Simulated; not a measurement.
# CrTe, a composed functional: a self-consistent calculation at fixed positions

Program: an electronic-structure code (development build), plane waves with its own PAW datasets. The cell is a known structure type with other elements put in, at an estimated volume. It was generated, and needn't be a real material.

## Input

Lengths are in Å, energies in eV and positions fractional. Keys for the starting density, mixing and convergence are left out.

```yaml
crystal:
  lattice:
    - [0.0, 2.855155, 2.855155]
    - [2.855155, 0.0, 2.855155]
    - [2.855155, 2.855155, 0.0]
  atoms:
    - { symbol: Cr, position: [0.0, 0.0, 0.0] }
    - { symbol: Te, position: [0.25, 0.25, 0.25] }
kpoints:
  mp_grid: { grid: [3, 3, 3], shift: [0, 0, 0] }
magnetization:
  spin_polarized: false
scf:
  occupations: { method: fermi_dirac, width: 0.0898 }
hamiltonian:
  pseudopotentials: { kind: paw }
  xc:
    exchange: pbe
    correlation: pbe
    exx: { coeff: 0.174, omega: 0.286 }
basis:
  ecutwfc: 420
```

## Result

The hybrid ran on the mesh above. Its free energy and density were then corrected to a 6×6×6 mesh, by adding the change that a PBE run showed between the two meshes.

- Free energy: -10357.5135 eV per cell, -5178.7568 eV per atom (its zero depends on the PAW datasets)
- Valence electrons: 30
- k-points at the start of the run: 4
- Spin: not polarised

Electrons near each atom are the smooth valence density's integral over a sphere (radii in Å: Cr 1.40, Te 1.40). The spheres may overlap, only waves up to 11 Å⁻¹ are summed, and the values aren't ionic charges.

| Atom | Electrons |
|---|---|
| Cr 1 | 13.61 |
| Te 2 | 14.47 |

Long-wave Fourier components of the smooth valence density, as its integral over the cell times exp(-iG·r), in electrons:

| h k l | d, Å | Re | Im |
|---|---|---|---|
| 0 0 1 | 3.297 | 9.96 | -10.2 |
| 0 1 0 | 3.297 | 9.96 | -10.2 |
| 1 0 0 | 3.297 | 9.96 | -10.2 |
| 1 1 1 | 3.297 | 9.96 | 10.2 |
| 0 1 1 | 2.855 | 0.11 | 0.00 |
| 1 0 1 | 2.855 | 0.11 | 0.00 |
| 1 1 0 | 2.855 | 0.11 | 0.00 |
| 1 2 1 | 2.019 | 12.8 | 0.00 |
| 2 1 1 | 2.019 | 12.8 | 0.00 |
| 0 1 -1 | 2.019 | 12.8 | 0.00 |
| 1 0 -1 | 2.019 | 12.8 | 0.00 |
| 1 1 2 | 2.019 | 12.8 | 0.00 |
| 1 -1 0 | 2.019 | 12.8 | 0.00 |
| 1 1 -1 | 1.722 | 5.52 | -4.74 |

This state isn't known to be the ground state.
